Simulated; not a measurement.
# Li8Ca4, PBE: a self-consistent calculation at fixed positions

Program: an electronic-structure code (development build), plane waves with its own PAW datasets. The cell is strained, with displaced atoms. It was generated, and needn't be a real material.

## Input

Lengths are in Å, energies in eV and positions fractional. Keys for the starting density, mixing and convergence are left out.

```yaml
crystal:
  lattice:
    - [6.351546, -0.02631, -0.030438]
    - [-3.198558, 5.563926, 0.037307]
    - [-0.049624, 0.041581, 10.334813]
  atoms:
    - { symbol: Li, position: [0.164825, 0.296435, 0.254346] }
    - { symbol: Li, position: [0.815316, 0.16237, 0.751618] }
    - { symbol: Li, position: [0.679759, 0.869594, 0.249307] }
    - { symbol: Li, position: [0.837902, 0.667916, 0.750828] }
    - { symbol: Li, position: [0.155496, 0.816438, 0.255137] }
    - { symbol: Li, position: [0.351129, 0.166892, 0.746581] }
    - { symbol: Ca, position: [0.322219, 0.681306, 0.057138] }
    - { symbol: Ca, position: [0.674833, 0.33194, 0.563304] }
    - { symbol: Ca, position: [0.300252, 0.62799, 0.454817] }
    - { symbol: Ca, position: [0.683, 0.358998, 0.946243] }
    - { symbol: Li, position: [0.987989, 0.01255, 0.007413] }
    - { symbol: Li, position: [0.977522, 0.99847, 0.505444] }
kpoints:
  mp_grid: { grid: [4, 3, 2], shift: [0.5, 0.0, 0.0] }
magnetization:
  spin_polarized: false
scf:
  occupations: { method: fermi_dirac }
  lower_state_search: "off"
hamiltonian:
  pseudopotentials: { kind: paw }
  xc: pbe
basis:
  ecutwfc: 420
```

## Result

- Free energy: -8900.1890 eV per cell, -741.6824 eV per atom (its zero depends on the PAW datasets)
- Energy extrapolated to zero smearing: -8900.0194 eV per cell
- Valence electrons: 64
- k-points at the start of the run: 12
- Spin: not polarised

Electrons near each atom are the smooth valence density's integral over a sphere (radii in Å: Li 1.40, Ca 1.40). The spheres may overlap, only waves up to 11 Å⁻¹ are summed, and the values aren't ionic charges.

| Atom | Electrons |
|---|---|
| Li 1 | 2.53 |
| Li 2 | 2.59 |
| Li 3 | 2.52 |
| Li 4 | 2.58 |
| Li 5 | 2.56 |
| Li 6 | 2.58 |
| Ca 7 | 8.37 |
| Ca 8 | 8.43 |
| Ca 9 | 8.36 |
| Ca 10 | 8.40 |
| Li 11 | 2.46 |
| Li 12 | 2.47 |

Long-wave Fourier components of the smooth valence density, as its integral over the cell times exp(-iG·r), in electrons:

| h k l | d, Å | Re | Im |
|---|---|---|---|
| 0 0 1 | 10.334 | -0.20 | 0.79 |
| 0 1 0 | 5.551 | -9.68 | -0.73 |
| 1 -1 0 | 5.532 | -9.91 | -0.24 |
| 1 0 0 | 5.493 | -5.55 | 0.64 |
| 0 0 2 | 5.167 | 13.8 | -1.77 |
| 0 1 1 | 4.906 | 13.0 | 0.44 |
| 1 -1 -1 | 4.902 | -13.3 | -0.77 |
| 0 1 -1 | 4.874 | -11.1 | 2.71 |
| 1 0 -1 | 4.859 | 12.8 | 2.21 |
| 1 -1 1 | 4.853 | 12.3 | -1.94 |
| 1 0 1 | 4.842 | -13.9 | -0.42 |
| 1 -1 -2 | 3.800 | -7.91 | -0.19 |
| 0 1 2 | 3.797 | -9.34 | -0.56 |
| 1 0 -2 | 3.772 | -5.72 | -1.99 |

This state isn't known to be the ground state.
